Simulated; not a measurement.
# K2OsO2Cl4, PBE: a self-consistent calculation at fixed positions

Program: an electronic-structure code (development build), plane waves with its own PAW datasets. The cell is strained, with displaced atoms. It was generated, and needn't be a real material.

## Input

Lengths are in Å, energies in eV and positions fractional. Keys for the starting density, mixing and convergence are left out.

```yaml
crystal:
  lattice:
    - [-3.540925, 3.543218, 4.389119]
    - [3.572573, -3.507037, 4.385498]
    - [3.534771, 3.500883, -4.360218]
  atoms:
    - { symbol: K, position: [0.753658, 0.257614, 0.506097] }
    - { symbol: K, position: [0.251169, 0.74752, 0.496757] }
    - { symbol: Os, position: [0.000725, 0.994102, 0.006484] }
    - { symbol: O, position: [0.20126, 0.214253, 0.016162] }
    - { symbol: O, position: [0.793986, 0.78515, 0.99185] }
    - { symbol: Cl, position: [0.239183, 0.24447, 0.473428] }
    - { symbol: Cl, position: [0.252225, 0.76285, 0.012621] }
    - { symbol: Cl, position: [0.753631, 0.760808, 0.519536] }
    - { symbol: Cl, position: [0.763826, 0.241536, 0.00484] }
kpoints:
  mp_grid: { grid: [3, 3, 4], shift: [0.0, 0.0, 0.5] }
magnetization:
  spin_polarized: false
scf:
  occupations: { method: fermi_dirac }
  lower_state_search: "off"
hamiltonian:
  pseudopotentials: { kind: paw }
  xc: pbe
basis:
  ecutwfc: 420
```

## Result

- Free energy: -19919.5882 eV per cell, -2213.2876 eV per atom (its zero depends on the PAW datasets)
- Energy extrapolated to zero smearing: -19919.5876 eV per cell
- Valence electrons: 74
- k-points at the start of the run: 18
- Spin: not polarised

Electrons near each atom are the smooth valence density's integral over a sphere (radii in Å: K 1.40, Os 1.40, O 0.95, Cl 1.28). The spheres may overlap, only waves up to 11 Å⁻¹ are summed, and the values aren't ionic charges.

| Atom | Electrons |
|---|---|
| K 1 | 7.80 |
| K 2 | 7.80 |
| Os 3 | 15.57 |
| O 4 | 5.58 |
| O 5 | 5.63 |
| Cl 6 | 6.27 |
| Cl 7 | 6.23 |
| Cl 8 | 6.23 |
| Cl 9 | 6.23 |

Long-wave Fourier components of the smooth valence density, as its integral over the cell times exp(-iG·r), in electrons:

| h k l | d, Å | Re | Im |
|---|---|---|---|
| 0 1 0 | 5.542 | 16.4 | 0.46 |
| 1 0 0 | 5.515 | 17.2 | -0.02 |
| 1 0 -1 | 5.503 | 19.1 | 0.59 |
| 0 1 -1 | 5.471 | 17.8 | 1.02 |
| 1 -1 0 | 5.008 | 9.52 | 0.44 |
| 0 0 1 | 4.999 | 9.54 | -1.51 |
| 1 1 -1 | 4.387 | 10.4 | 0.53 |
| 1 -1 -1 | 3.554 | 14.2 | 0.17 |
| 1 -1 1 | 3.522 | 14.3 | -0.78 |
| 1 1 0 | 3.315 | 12.4 | -0.73 |
| 2 0 -1 | 3.301 | 13.2 | 0.20 |
| 0 2 -1 | 3.299 | 12.4 | -0.02 |
| 1 1 -2 | 3.280 | 13.2 | 1.11 |
| 0 1 1 | 2.991 | 9.92 | -0.14 |

This state isn't known to be the ground state.
